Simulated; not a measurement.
# La2Pt6Al2, r2SCAN +U: a self-consistent calculation at fixed positions

Program: an electronic-structure code (development build), plane waves with its own PAW datasets. The cell is a known structure type with other elements put in, at an estimated volume. It was generated, and needn't be a real material.

## Input

Lengths are in Å, energies in eV and positions fractional. Keys for the starting density, mixing and convergence are left out.

```yaml
crystal:
  lattice:
    - [2.984878, 1.723323, 4.852581]
    - [-2.984878, 1.723323, 4.852581]
    - [0.0, -3.446635, 4.852581]
  atoms:
    - { symbol: La, position: [0.25, 0.25, 0.25] }
    - { symbol: La, position: [0.75, 0.75, 0.75] }
    - { symbol: Pt, position: [0.7887, 0.7113, 0.25] }
    - { symbol: Pt, position: [0.25, 0.7887, 0.7113] }
    - { symbol: Pt, position: [0.7113, 0.25, 0.7887] }
    - { symbol: Pt, position: [0.2113, 0.2887, 0.75] }
    - { symbol: Pt, position: [0.75, 0.2113, 0.2887] }
    - { symbol: Pt, position: [0.2887, 0.75, 0.2113] }
    - { symbol: Al, position: [0.0, 0.0, 0.0] }
    - { symbol: Al, position: [0.5, 0.5, 0.5] }
kpoints:
  mp_grid: { grid: [4, 4, 4], shift: [0.5, 0.5, 0.5] }
magnetization:
  spin_polarized: false
scf:
  occupations: { method: fermi_dirac, width: 0.0796 }
  lower_state_search: "off"
hamiltonian:
  pseudopotentials: { kind: paw }
  xc: r2scan
  hubbard:
    projectors: all-electron-ortho-atomic
    sites: [{ species: La, l: d, u_eff: 1.63 }]
basis:
  ecutwfc: 500
```

## Result

- Free energy: -88824.8161 eV per cell, -8882.4816 eV per atom (its zero depends on the PAW datasets)
- Energy extrapolated to zero smearing: -88824.7877 eV per cell
- Valence electrons: 136
- k-points at the start of the run: 10
- Spin: not polarised

Electrons near each atom are the smooth valence density's integral over a sphere (radii in Å: La 1.40, Pt 1.40, Al 1.40). The spheres may overlap, only waves up to 11 Å⁻¹ are summed, and the values aren't ionic charges.

| Atom | Electrons |
|---|---|
| La 1 | 8.51 |
| La 2 | 8.51 |
| Pt 3 | 17.64 |
| Pt 4 | 17.64 |
| Pt 5 | 17.64 |
| Pt 6 | 17.64 |
| Pt 7 | 17.64 |
| Pt 8 | 17.64 |
| Al 9 | 5.65 |
| Al 10 | 5.65 |

Eigenvalues of the Hubbard occupation matrices (for one spin):

- La 1 5d: 0.21 0.21 0.23 0.24 0.24
- La 2 5d: 0.21 0.21 0.23 0.24 0.24

Long-wave Fourier components of the smooth valence density, as its integral over the cell times exp(-iG·r), in electrons:

| h k l | d, Å | Re | Im |
|---|---|---|---|
| 1 1 0 | 4.215 | 16.2 | 0.00 |
| 1 0 1 | 4.215 | 16.2 | 0.00 |
| 0 1 1 | 4.215 | 16.2 | 0.00 |
| 0 1 -1 | 2.985 | -13.9 | 0.00 |
| 1 0 -1 | 2.985 | -13.9 | 0.00 |
| 1 -1 0 | 2.985 | -13.9 | 0.00 |
| 2 1 1 | 2.976 | -11.4 | 0.00 |
| 1 1 2 | 2.976 | -11.4 | 0.00 |
| 1 2 1 | 2.976 | -11.4 | 0.00 |
| 2 0 1 | 2.542 | 17.5 | 0.00 |
| 2 1 0 | 2.542 | -17.5 | 0.00 |
| 0 2 1 | 2.542 | -17.5 | 0.00 |
| 1 0 2 | 2.542 | -17.5 | 0.00 |
| 1 2 0 | 2.542 | 17.5 | 0.00 |

This state isn't known to be the ground state.
